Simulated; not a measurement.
# O2Sb4Ba4Mn4, a composed functional: a self-consistent calculation at fixed positions

Program: an electronic-structure code (development build), plane waves with its own PAW datasets. The cell is a slab in vacuum. It was generated, and needn't be a real material.

## Input

Lengths are in Å, energies in eV and positions fractional. Keys for the starting density, mixing and convergence are left out.

```yaml
crystal:
  lattice:
    - [4.694551, 0.0, 0.0]
    - [-2.348682, 4.065908, 0.0]
    - [0.0, 0.0, 31.975962]
  atoms:
    - { symbol: O, position: [0.340734, 0.677744, 0.433574] }
    - { symbol: O, position: [0.659297, 0.334998, 0.120424] }
    - { symbol: Sb, position: [0.315301, 0.647943, 0.208155] }
    - { symbol: Sb, position: [0.671615, 0.334713, 0.521219] }
    - { symbol: Sb, position: [0.320189, 0.649469, 0.037934] }
    - { symbol: Sb, position: [0.659071, 0.328254, 0.348321] }
    - { symbol: Ba, position: [0.020192, 0.017099, 0.121092] }
    - { symbol: Ba, position: [0.996099, 0.002226, 0.434998] }
    - { symbol: Ba, position: [0.990561, 0.9903, 0.588433] }
    - { symbol: Ba, position: [0.993277, 0.993697, 0.277517] }
    - { symbol: Mn, position: [0.34517, 0.669255, 0.372178] }
    - { symbol: Mn, position: [0.669758, 0.327971, 0.058209] }
    - { symbol: Mn, position: [0.328869, 0.659836, 0.498111] }
    - { symbol: Mn, position: [0.684496, 0.352142, 0.183145] }
kpoints:
  mp_grid: { grid: [5, 5, 1], shift: [0.0, 0.0, 0.0] }
magnetization:
  spin_polarized: false
scf:
  occupations: { method: fermi_dirac, width: 0.0349 }
  lower_state_search: "off"
hamiltonian:
  pseudopotentials: { kind: paw }
  xc:
    exchange: { pbe: { weight: 1.0, kappa: 1.247, mu: 0.122 } }
    correlation: pbe
basis:
  ecutwfc: 420
```

## Result

- Free energy: -65585.0240 eV per cell, -4684.6446 eV per atom (its zero depends on the PAW datasets)
- Energy extrapolated to zero smearing: -65584.9640 eV per cell
- Valence electrons: 172
- k-points at the start of the run: 13
- Spin: not polarised

Electrons near each atom are the smooth valence density's integral over a sphere (radii in Å: O 0.95, Sb 1.40, Ba 1.40, Mn 1.40). The spheres may overlap, only waves up to 11 Å⁻¹ are summed, and the values aren't ionic charges.

| Atom | Electrons |
|---|---|
| O 1 | 5.56 |
| O 2 | 5.57 |
| Sb 3 | 13.11 |
| Sb 4 | 13.12 |
| Sb 5 | 13.03 |
| Sb 6 | 13.10 |
| Ba 7 | 7.40 |
| Ba 8 | 7.40 |
| Ba 9 | 7.34 |
| Ba 10 | 7.36 |
| Mn 11 | 14.32 |
| Mn 12 | 14.28 |
| Mn 13 | 14.22 |
| Mn 14 | 14.27 |

Long-wave Fourier components of the smooth valence density, as its integral over the cell times exp(-iG·r), in electrons:

| h k l | d, Å | Re | Im |
|---|---|---|---|
| 0 0 1 | 31.976 | -23.4 | -79.9 |
| 0 0 2 | 15.988 | 31.7 | -19.2 |
| 0 0 3 | 10.659 | -19.1 | -25.0 |
| 0 0 4 | 7.994 | 2.25 | -14.5 |
| 0 0 5 | 6.395 | 6.95 | 3.53 |
| 0 0 6 | 5.329 | 16.8 | -44.2 |
| 0 0 7 | 4.568 | -38.3 | -17.5 |
| 1 -1 0 | 4.066 | -29.3 | 0.85 |
| 0 1 0 | 4.066 | -32.7 | -0.97 |
| 1 0 0 | 4.065 | -27.7 | -0.06 |
| 1 -1 1 | 4.034 | -3.95 | 3.58 |
| 1 -1 -1 | 4.034 | -0.49 | -28.8 |
| 0 1 1 | 4.033 | -5.80 | 5.12 |
| 0 1 -1 | 4.033 | -0.81 | -32.3 |

This state isn't known to be the ground state.
